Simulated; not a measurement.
# Br8PdGa2, PBE: a self-consistent calculation at fixed positions

Program: an electronic-structure code (development build), plane waves with its own PAW datasets. The cell is disordered. It was generated, and needn't be a real material.

## Input

Lengths are in Å, energies in eV and positions fractional. Keys for the starting density, mixing and convergence are left out.

```yaml
crystal:
  lattice:
    - [6.186142, 0.066192, 0.730503]
    - [-1.397391, 8.386966, 0.77207]
    - [-0.706638, -0.275509, 6.98011]
  atoms:
    - { symbol: Br, position: [0.925846, 0.416634, 0.056692] }
    - { symbol: Br, position: [0.105284, 0.664583, 0.483404] }
    - { symbol: Br, position: [0.745591, 0.804569, 0.670682] }
    - { symbol: Br, position: [0.910965, 0.784041, 0.085746] }
    - { symbol: Br, position: [0.415419, 0.30596, 0.989495] }
    - { symbol: Br, position: [0.349025, 0.673232, 0.950199] }
    - { symbol: Pd, position: [0.099129, 0.085585, 0.325271] }
    - { symbol: Br, position: [0.960363, 0.131365, 0.811357] }
    - { symbol: Br, position: [0.545289, 0.596002, 0.352252] }
    - { symbol: Ga, position: [0.723674, 0.290368, 0.471244] }
    - { symbol: Ga, position: [0.398113, 0.021747, 0.706907] }
kpoints:
  mp_grid: { grid: [3, 2, 3], shift: [0.0, 0.0, 0.5] }
magnetization:
  spin_polarized: false
scf:
  occupations: { method: fermi_dirac }
  lower_state_search: "off"
hamiltonian:
  pseudopotentials: { kind: paw }
  xc: pbe
basis:
  ecutwfc: 420
```

## Result

- Free energy: -36800.7544 eV per cell, -3345.5231 eV per atom (its zero depends on the PAW datasets)
- Energy extrapolated to zero smearing: -36800.5108 eV per cell
- Valence electrons: 100
- k-points at the start of the run: 10
- Spin: not polarised

Electrons near each atom are the smooth valence density's integral over a sphere (radii in Å: Br 1.40, Pd 1.40, Ga 1.40). The spheres may overlap, only waves up to 11 Å⁻¹ are summed, and the values aren't ionic charges.

| Atom | Electrons |
|---|---|
| Br 1 | 5.83 |
| Br 2 | 5.83 |
| Br 3 | 5.83 |
| Br 4 | 5.82 |
| Br 5 | 5.87 |
| Br 6 | 5.82 |
| Pd 7 | 16.78 |
| Br 8 | 5.90 |
| Br 9 | 5.84 |
| Ga 10 | 11.43 |
| Ga 11 | 11.43 |

Long-wave Fourier components of the smooth valence density, as its integral over the cell times exp(-iG·r), in electrons:

| h k l | d, Å | Re | Im |
|---|---|---|---|
| 0 1 0 | 8.430 | 12.3 | -9.20 |
| 0 0 1 | 7.003 | -9.98 | -2.90 |
| 1 0 0 | 6.165 | 7.88 | -1.71 |
| 0 1 1 | 5.585 | -12.9 | 14.1 |
| 1 -1 0 | 5.354 | 4.89 | -9.45 |
| 0 1 -1 | 5.208 | -3.11 | -1.99 |
| 1 0 1 | 4.688 | -0.64 | -22.3 |
| 1 1 0 | 4.668 | 9.99 | -15.2 |
| 1 0 -1 | 4.568 | 0.67 | 9.43 |
| 1 -1 -1 | 4.300 | 6.93 | 22.6 |
| 0 2 0 | 4.215 | -4.37 | -15.0 |
| 1 -1 1 | 4.208 | 3.83 | -9.27 |
| 1 1 1 | 3.995 | -16.4 | -6.95 |
| 1 1 -1 | 3.783 | -1.97 | 22.5 |

This state isn't known to be the ground state.
